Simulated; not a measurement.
# Cl2Ba2H2, a composed functional: a self-consistent calculation at fixed positions

Program: an electronic-structure code (development build), plane waves with its own PAW datasets. The cell matches entry 1534955 of the Crystallography Open Database, at 1.002 times its volume per atom.

## Input

Lengths are in Å, energies in eV and positions fractional. Keys for the starting density, mixing and convergence are left out.

```yaml
crystal:
  lattice:
    - [4.396635, 0.0, 0.0]
    - [0.0, 4.396635, 0.0]
    - [0.0, 0.0, 7.24234]
  atoms:
    - { symbol: Cl, position: [0.25, 0.25, 0.6526] }
    - { symbol: Cl, position: [0.75, 0.75, 0.3474] }
    - { symbol: Ba, position: [0.25, 0.25, 0.2091] }
    - { symbol: Ba, position: [0.75, 0.75, 0.7909] }
    - { symbol: H, position: [0.75, 0.25, 0.0] }
    - { symbol: H, position: [0.25, 0.75, 0.0] }
kpoints:
  mp_grid: { grid: [4, 4, 3], shift: [0.0, 0.0, 0.5] }
magnetization:
  spin_polarized: false
scf:
  occupations: { method: fermi_dirac }
  lower_state_search: "off"
hamiltonian:
  pseudopotentials: { kind: paw }
  xc: { exchange: r2scan, correlation: pbe }
basis:
  ecutwfc: 500
```

## Result

- Free energy: -14138.4802 eV per cell, -2356.4134 eV per atom (its zero depends on the PAW datasets)
- Energy extrapolated to zero smearing: -14138.4802 eV per cell
- Valence electrons: 36
- k-points at the start of the run: 12
- Spin: not polarised

Electrons near each atom are the smooth valence density's integral over a sphere (radii in Å: Cl 1.28, Ba 1.40, H 0.66). The spheres may overlap, only waves up to 11 Å⁻¹ are summed, and the values aren't ionic charges.

| Atom | Electrons |
|---|---|
| Cl 1 | 6.27 |
| Cl 2 | 6.27 |
| Ba 3 | 7.33 |
| Ba 4 | 7.33 |
| H 5 | 0.65 |
| H 6 | 0.65 |

Long-wave Fourier components of the smooth valence density, as its integral over the cell times exp(-iG·r), in electrons:

| h k l | d, Å | Re | Im |
|---|---|---|---|
| 0 0 1 | 7.242 | -1.07 | 0.00 |
| 0 1 1 | 3.758 | -1.74 | 0.00 |
| 0 1 -1 | 3.758 | 1.74 | 0.00 |
| 1 0 1 | 3.758 | -1.74 | 0.00 |
| 1 0 -1 | 3.758 | 1.74 | 0.00 |
| 0 0 2 | 3.621 | -9.06 | 0.00 |
| 1 1 0 | 3.109 | -13.1 | 0.00 |
| 1 -1 0 | 3.109 | 13.1 | 0.00 |
| 1 1 1 | 2.857 | 3.89 | 0.00 |
| 1 1 -1 | 2.857 | 3.89 | 0.00 |
| 1 -1 1 | 2.857 | -3.89 | 0.00 |
| 1 -1 -1 | 2.857 | -3.89 | 0.00 |
| 0 1 2 | 2.795 | -8.89 | 0.00 |
| 0 1 -2 | 2.795 | 8.89 | 0.00 |

This state isn't known to be the ground state.
